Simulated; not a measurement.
# O9P3KNi, r2SCAN: a self-consistent calculation at fixed positions

Program: an electronic-structure code (development build), plane waves with its own PAW datasets. The cell matches entry 1526546 of the Crystallography Open Database, at 1.028 times its volume per atom.

## Input

Lengths are in Å, energies in eV and positions fractional. Keys for the starting density, mixing and convergence are left out.

```yaml
crystal:
  lattice:
    - [5.084764, 2.935689, 2.342312]
    - [-5.084764, 2.935689, 2.342312]
    - [0.0, -5.871378, 2.342312]
  atoms:
    - { symbol: O, position: [0.6401, 0.9022, 0.9425] }
    - { symbol: O, position: [0.9425, 0.6401, 0.9022] }
    - { symbol: O, position: [0.9022, 0.9425, 0.6401] }
    - { symbol: P, position: [0.4795, 0.0311, 0.8974] }
    - { symbol: P, position: [0.8974, 0.4795, 0.0311] }
    - { symbol: P, position: [0.0311, 0.8974, 0.4795] }
    - { symbol: O, position: [0.2751, 0.8695, 0.6217] }
    - { symbol: O, position: [0.6217, 0.2751, 0.8695] }
    - { symbol: O, position: [0.8695, 0.6217, 0.2751] }
    - { symbol: K, position: [0.4933, 0.4933, 0.4933] }
    - { symbol: O, position: [0.3653, 0.0995, 0.0686] }
    - { symbol: O, position: [0.0686, 0.3653, 0.0995] }
    - { symbol: O, position: [0.0995, 0.0686, 0.3653] }
    - { symbol: Ni, position: [0.0, 0.0, 0.0] }
kpoints:
  mp_grid: { grid: [4, 4, 4], shift: [0.5, 0.5, 0.5] }
magnetization:
  spin_polarized: false
scf:
  occupations: { method: fermi_dirac }
  lower_state_search: "off"
hamiltonian:
  pseudopotentials: { kind: paw }
  xc: r2scan
basis:
  ecutwfc: 500
```

## Result

- Free energy: -14788.6880 eV per cell, -1056.3349 eV per atom (its zero depends on the PAW datasets)
- Energy extrapolated to zero smearing: -14788.5552 eV per cell
- Valence electrons: 96
- k-points at the start of the run: 12
- Spin: not polarised

Electrons near each atom are the smooth valence density's integral over a sphere (radii in Å: O 0.95, P 1.39, K 1.40, Ni 1.38). The spheres may overlap, only waves up to 11 Å⁻¹ are summed, and the values aren't ionic charges.

| Atom | Electrons |
|---|---|
| O 1 | 5.94 |
| O 2 | 5.94 |
| O 3 | 5.94 |
| P 4 | 9.38 |
| P 5 | 9.38 |
| P 6 | 9.38 |
| O 7 | 6.02 |
| O 8 | 6.02 |
| O 9 | 6.02 |
| K 10 | 7.83 |
| O 11 | 5.93 |
| O 12 | 5.93 |
| O 13 | 5.93 |
| Ni 14 | 17.51 |

Long-wave Fourier components of the smooth valence density, as the integral over the cell of the density times exp(-iG·r), in electrons:

| h k l | d, Å | Re | Im |
|---|---|---|---|
| 0 0 1 | 5.493 | 22.7 | 2.72 |
| 0 1 0 | 5.493 | 22.7 | 2.72 |
| 1 0 0 | 5.493 | 22.7 | 2.72 |
| 1 -1 0 | 5.085 | 18.2 | -17.3 |
| 0 1 -1 | 5.085 | 18.2 | -17.3 |
| 1 0 -1 | 5.085 | 18.2 | 17.3 |
| 1 -1 1 | 3.731 | -5.02 | -6.26 |
| 1 -1 -1 | 3.731 | -5.02 | 6.26 |
| 1 1 -1 | 3.731 | -5.02 | -6.26 |
| 0 1 1 | 3.263 | 7.07 | -0.57 |
| 1 0 1 | 3.263 | 7.07 | -0.57 |
| 1 1 0 | 3.263 | 7.07 | -0.57 |
| 0 1 -2 | 3.008 | 13.9 | 1.37 |
| 0 2 -1 | 3.008 | 16.1 | 0.15 |

This state isn't known to be the ground state. Spin polarisation was switched off, and a magnetic state may lie much lower.
